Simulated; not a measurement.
# Mn3TlN, r2SCANh: a self-consistent calculation at fixed positions

Program: an electronic-structure code (development build), plane waves with its own PAW datasets. The cell is a known structure type with other elements put in, then strained and with its atoms displaced. It was generated, and needn't be a real material.

## Input

Lengths are in Å, energies in eV and positions fractional. Keys for the starting density, mixing and convergence are left out.

```yaml
crystal:
  lattice:
    - [4.28967, 3.5e-05, -0.024149]
    - [3.5e-05, 4.339809, 0.007218]
    - [-0.024149, 0.007218, 4.320991]
  atoms:
    - { symbol: Mn, position: [0.990726, 0.496759, 0.505029] }
    - { symbol: Mn, position: [0.501944, 0.996552, 0.504561] }
    - { symbol: Mn, position: [0.496387, 0.501889, 0.992541] }
    - { symbol: Tl, position: [0.007748, 0.99398, 0.99846] }
    - { symbol: "N", position: [0.500853, 0.494574, 0.493651] }
kpoints:
  mp_grid: { grid: [3, 3, 3], shift: [0, 0, 0] }
magnetization:
  spin_polarized: false
scf:
  occupations: { method: cold, width: 0.0117 }
hamiltonian:
  pseudopotentials: { kind: paw }
  xc: r2scanh
basis:
  ecutwfc: 500
```

## Result

The hybrid ran on the mesh above. Its free energy and density were then corrected to a 4×4×4 mesh, by adding the change that an r2SCAN run showed between the two meshes.

- Free energy: -23543.4791 eV per cell, -4708.6958 eV per atom (its zero depends on the PAW datasets)
- Valence electrons: 63
- k-points at the start of the run: 14
- Spin: not polarised

Electrons near each atom are the smooth valence density's integral over a sphere (radii in Å: Mn 1.40, Tl 1.40, N 1.02). The spheres may overlap, only waves up to 11 Å⁻¹ are summed, and the values aren't ionic charges.

| Atom | Electrons |
|---|---|
| Mn 1 | 14.23 |
| Mn 2 | 14.19 |
| Mn 3 | 14.21 |
| Tl 4 | 11.30 |
| N 5 | 4.75 |

Long-wave Fourier components of the smooth valence density, as its integral over the cell times exp(-iG·r), in electrons:

| h k l | d, Å | Re | Im |
|---|---|---|---|
| 0 1 0 | 4.340 | -7.06 | 0.38 |
| 0 0 1 | 4.321 | -7.06 | 1.27 |
| 1 0 0 | 4.290 | -7.09 | 0.16 |
| 0 1 1 | 3.067 | -0.12 | 0.17 |
| 1 0 -1 | 3.061 | -0.02 | -1.09 |
| 0 1 -1 | 3.057 | -0.05 | 0.82 |
| 1 1 0 | 3.051 | -0.09 | -0.80 |
| 1 -1 0 | 3.051 | -0.09 | -0.42 |
| 1 0 1 | 3.027 | -0.15 | -1.61 |
| 1 -1 -1 | 2.504 | 30.0 | 0.18 |
| 1 1 -1 | 2.499 | 29.9 | 0.94 |
| 1 1 1 | 2.486 | 30.0 | 0.58 |
| 1 -1 1 | 2.480 | 29.7 | -0.18 |
| 0 2 0 | 2.170 | 31.1 | 0.99 |

This state isn't known to be the ground state.
